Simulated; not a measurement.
# IBi2YO4, a composed functional: a self-consistent calculation at fixed positions

Program: an electronic-structure code (development build), plane waves with its own PAW datasets. The cell is a known structure type with other elements put in, at an estimated volume. It was generated, and needn't be a real material.

## Input

Lengths are in Å, energies in eV and positions fractional. Keys for the starting density, mixing and convergence are left out.

```yaml
crystal:
  lattice:
    - [3.956469, 0.0, 0.0]
    - [0.0, 3.956469, 0.0]
    - [0.0, 0.0, 9.703626]
  atoms:
    - { symbol: I, position: [0.0, 0.0, 0.5] }
    - { symbol: Bi, position: [0.5, 0.5, 0.7416] }
    - { symbol: Bi, position: [0.5, 0.5, 0.2584] }
    - { symbol: "Y", position: [0.0, 0.0, 0.0] }
    - { symbol: O, position: [0.5, 0.0, 0.858] }
    - { symbol: O, position: [0.0, 0.5, 0.858] }
    - { symbol: O, position: [0.5, 0.0, 0.142] }
    - { symbol: O, position: [0.0, 0.5, 0.142] }
kpoints:
  mp_grid: { grid: [3, 3, 1], shift: [0, 0, 0] }
magnetization:
  spin_polarized: false
scf:
  occupations: { method: fermi_dirac }
hamiltonian:
  pseudopotentials: { kind: paw }
  xc: { preset: r2scan0, exx: 0.234 }
basis:
  ecutwfc: 500
```

## Result

The hybrid ran on the mesh above. Its free energy and density were then corrected to a 5×5×2 mesh, by adding the change that an r2SCAN run showed between the two meshes.

- Free energy: -38483.6099 eV per cell, -4810.4512 eV per atom (its zero depends on the PAW datasets)
- Valence electrons: 82
- k-points at the start of the run: 3
- Spin: not polarised

Electrons near each atom are the smooth valence density's integral over a sphere (radii in Å: I 1.40, Bi 1.40, Y 1.40, O 0.95). The spheres may overlap, only waves up to 11 Å⁻¹ are summed, and the values aren't ionic charges.

| Atom | Electrons |
|---|---|
| I 1 | 15.14 |
| Bi 2 | 12.59 |
| Bi 3 | 12.59 |
| Y 4 | 8.75 |
| O 5 | 5.72 |
| O 6 | 5.72 |
| O 7 | 5.72 |
| O 8 | 5.72 |

Long-wave Fourier components of the smooth valence density, as the integral over the cell of the density times exp(-iG·r), in electrons:

| h k l | d, Å | Re | Im |
|---|---|---|---|
| 0 0 1 | 9.704 | 7.24 | 0.00 |
| 0 0 2 | 4.852 | -5.38 | 0.00 |
| 0 1 0 | 3.957 | -0.52 | 0.00 |
| 1 0 0 | 3.957 | -0.52 | 0.00 |
| 0 1 1 | 3.664 | -4.32 | 0.00 |
| 0 1 -1 | 3.664 | -4.32 | 0.00 |
| 1 0 1 | 3.664 | -4.32 | 0.00 |
| 1 0 -1 | 3.664 | -4.32 | 0.00 |
| 0 0 3 | 3.235 | -19.5 | 0.00 |
| 0 1 2 | 3.066 | 31.6 | 0.00 |
| 0 1 -2 | 3.066 | 31.6 | 0.00 |
| 1 0 2 | 3.066 | 31.6 | 0.00 |
| 1 0 -2 | 3.066 | 31.6 | 0.00 |
| 1 1 0 | 2.798 | 11.4 | 0.00 |

This state isn't known to be the ground state.
